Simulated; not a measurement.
# O4Ag2K2Na4, a composed functional: a self-consistent calculation at fixed positions

Program: an electronic-structure code (development build), plane waves with its own PAW datasets. The cell is a known structure type with other elements put in, at an estimated volume, with no exact symmetry. It was generated, and needn't be a real material.

## Input

Lengths are in Å, energies in eV and positions fractional. Keys for the starting density, mixing and convergence are left out.

```yaml
crystal:
  lattice:
    - [10.14329699, 0.04257061, -0.02482411]
    - [0.0227131, 5.42907963, 0.02326264]
    - [-0.00968171, 0.01700488, 3.97205262]
  atoms:
    - { symbol: O, position: [0.138945, 0.750443, 0.02933] }
    - { symbol: O, position: [0.85271, 0.231243, 0.002983] }
    - { symbol: O, position: [0.649617, 0.748227, 0.462347] }
    - { symbol: O, position: [0.356208, 0.283299, 0.48714] }
    - { symbol: Ag, position: [0.000608, 0.99103, 0.967195] }
    - { symbol: Ag, position: [0.498361, 0.488065, 0.506062] }
    - { symbol: K, position: [0.999634, 0.515873, 0.488286] }
    - { symbol: K, position: [0.48885, 0.989903, 0.979797] }
    - { symbol: Na, position: [0.276061, 0.396288, 0.983868] }
    - { symbol: Na, position: [0.742843, 0.60719, 0.985227] }
    - { symbol: Na, position: [0.756687, 0.102596, 0.474974] }
    - { symbol: Na, position: [0.246841, 0.887305, 0.476463] }
kpoints:
  mp_grid: { grid: [2, 4, 5], shift: [0.0, 0.5, 0.0] }
magnetization:
  spin_polarized: false
scf:
  occupations: { method: fermi_dirac }
  lower_state_search: "off"
hamiltonian:
  pseudopotentials: { kind: paw }
  xc: { exchange: { slater: 0.55, b88: 0.45 }, correlation: pbe }
basis:
  ecutwfc: 420
```

## Result

- Free energy: -26113.3647 eV per cell, -2176.1137 eV per atom (its zero depends on the PAW datasets)
- Energy extrapolated to zero smearing: -26113.3646 eV per cell
- Valence electrons: 116
- k-points at the start of the run: 20
- Spin: not polarised

Electrons near each atom are the smooth valence density's integral over a sphere (radii in Å: O 0.95, Ag 1.40, K 1.40, Na 1.40). The spheres may overlap, only waves up to 11 Å⁻¹ are summed, and the values aren't ionic charges.

| Atom | Electrons |
|---|---|
| O 1 | 5.59 |
| O 2 | 5.56 |
| O 3 | 5.53 |
| O 4 | 5.66 |
| Ag 5 | 18.43 |
| Ag 6 | 18.50 |
| K 7 | 7.87 |
| K 8 | 7.87 |
| Na 9 | 8.48 |
| Na 10 | 8.42 |
| Na 11 | 8.46 |
| Na 12 | 8.38 |

Long-wave Fourier components of the smooth valence density, as its integral over the cell times exp(-iG·r), in electrons:

| h k l | d, Å | Re | Im |
|---|---|---|---|
| 1 0 0 | 10.143 | -0.98 | -0.34 |
| 0 1 0 | 5.429 | -0.68 | 1.59 |
| 2 0 0 | 5.072 | 10.0 | 3.32 |
| 1 1 0 | 4.803 | 21.2 | 4.43 |
| 1 -1 0 | 4.770 | 20.8 | -1.75 |
| 0 0 1 | 3.972 | -0.17 | 0.42 |
| 2 1 0 | 3.722 | 22.1 | -0.97 |
| 1 0 -1 | 3.705 | 26.7 | -1.30 |
| 1 0 1 | 3.692 | 27.1 | 1.26 |
| 2 -1 0 | 3.691 | -22.2 | -1.22 |
| 3 0 0 | 3.381 | 3.34 | -3.64 |
| 0 1 1 | 3.219 | 18.3 | 1.93 |
| 0 1 -1 | 3.192 | 15.2 | 0.61 |
| 2 0 -1 | 3.135 | 1.91 | -3.44 |

This state isn't known to be the ground state.
